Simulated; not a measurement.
# Cs2YCl6Na, PBE: a self-consistent calculation at fixed positions

Program: an electronic-structure code (development build), plane waves with its own PAW datasets. The cell is strained, with displaced atoms. It was generated, and needn't be a real material.

## Input

Lengths are in Å, energies in eV and positions fractional. Keys for the starting density, mixing and convergence are left out.

```yaml
crystal:
  lattice:
    - [0.007802, 5.189032, 5.209163]
    - [5.331784, 0.0423, 5.174665]
    - [5.325169, 5.147919, 0.048915]
  atoms:
    - { symbol: Cs, position: [0.243756, 0.278523, 0.227699] }
    - { symbol: Cs, position: [0.765186, 0.758915, 0.715054] }
    - { symbol: "Y", position: [0.972327, 0.012735, 0.997862] }
    - { symbol: Cl, position: [0.730715, 0.266513, 0.255472] }
    - { symbol: Cl, position: [0.238567, 0.76392, 0.248903] }
    - { symbol: Cl, position: [0.206602, 0.75343, 0.771968] }
    - { symbol: Cl, position: [0.77469, 0.241178, 0.750432] }
    - { symbol: Cl, position: [0.25574, 0.273621, 0.70465] }
    - { symbol: Cl, position: [0.757182, 0.760669, 0.243339] }
    - { symbol: Na, position: [0.513818, 0.492068, 0.503901] }
kpoints:
  mp_grid: { grid: [3, 3, 3], shift: [0.5, 0.5, 0.5] }
magnetization:
  spin_polarized: false
scf:
  occupations: { method: cold, width: 0.0666 }
  lower_state_search: "off"
hamiltonian:
  pseudopotentials: { kind: paw }
  xc: pbe
basis:
  ecutwfc: 420
```

## Result

- Free energy: -23173.9421 eV per cell, -2317.3942 eV per atom (its zero depends on the PAW datasets)
- Energy extrapolated to zero smearing: -23173.9421 eV per cell
- Valence electrons: 80
- k-points at the start of the run: 14
- Spin: not polarised

Electrons near each atom are the smooth valence density's integral over a sphere (radii in Å: Cs 1.40, Y 1.40, Cl 1.28, Na 1.40). The spheres may overlap, only waves up to 11 Å⁻¹ are summed, and the values aren't ionic charges.

| Atom | Electrons |
|---|---|
| Cs 1 | 6.69 |
| Cs 2 | 6.69 |
| Y 3 | 9.06 |
| Cl 4 | 6.26 |
| Cl 5 | 6.26 |
| Cl 6 | 6.27 |
| Cl 7 | 6.37 |
| Cl 8 | 6.25 |
| Cl 9 | 6.32 |
| Na 10 | 8.44 |

Long-wave Fourier components of the smooth valence density, as its integral over the cell times exp(-iG·r), in electrons:

| h k l | d, Å | Re | Im |
|---|---|---|---|
| 1 1 1 | 6.056 | 1.82 | 1.22 |
| 1 0 0 | 6.045 | 3.70 | 2.14 |
| 0 1 0 | 5.989 | -0.36 | -0.90 |
| 0 0 1 | 5.979 | -0.70 | -0.10 |
| 0 1 1 | 5.325 | 15.4 | 1.11 |
| 1 1 0 | 5.167 | 15.3 | 4.77 |
| 1 0 1 | 5.147 | 15.1 | 1.92 |
| 1 2 1 | 3.713 | 13.0 | -0.23 |
| 1 0 -1 | 3.703 | 13.3 | -2.22 |
| 1 1 2 | 3.701 | 12.4 | 4.42 |
| 1 -1 0 | 3.700 | 13.0 | -0.11 |
| 2 1 1 | 3.676 | 12.4 | 4.09 |
| 0 1 -1 | 3.617 | 12.7 | 0.28 |
| 1 2 2 | 3.199 | -0.56 | 0.47 |

This state isn't known to be the ground state.
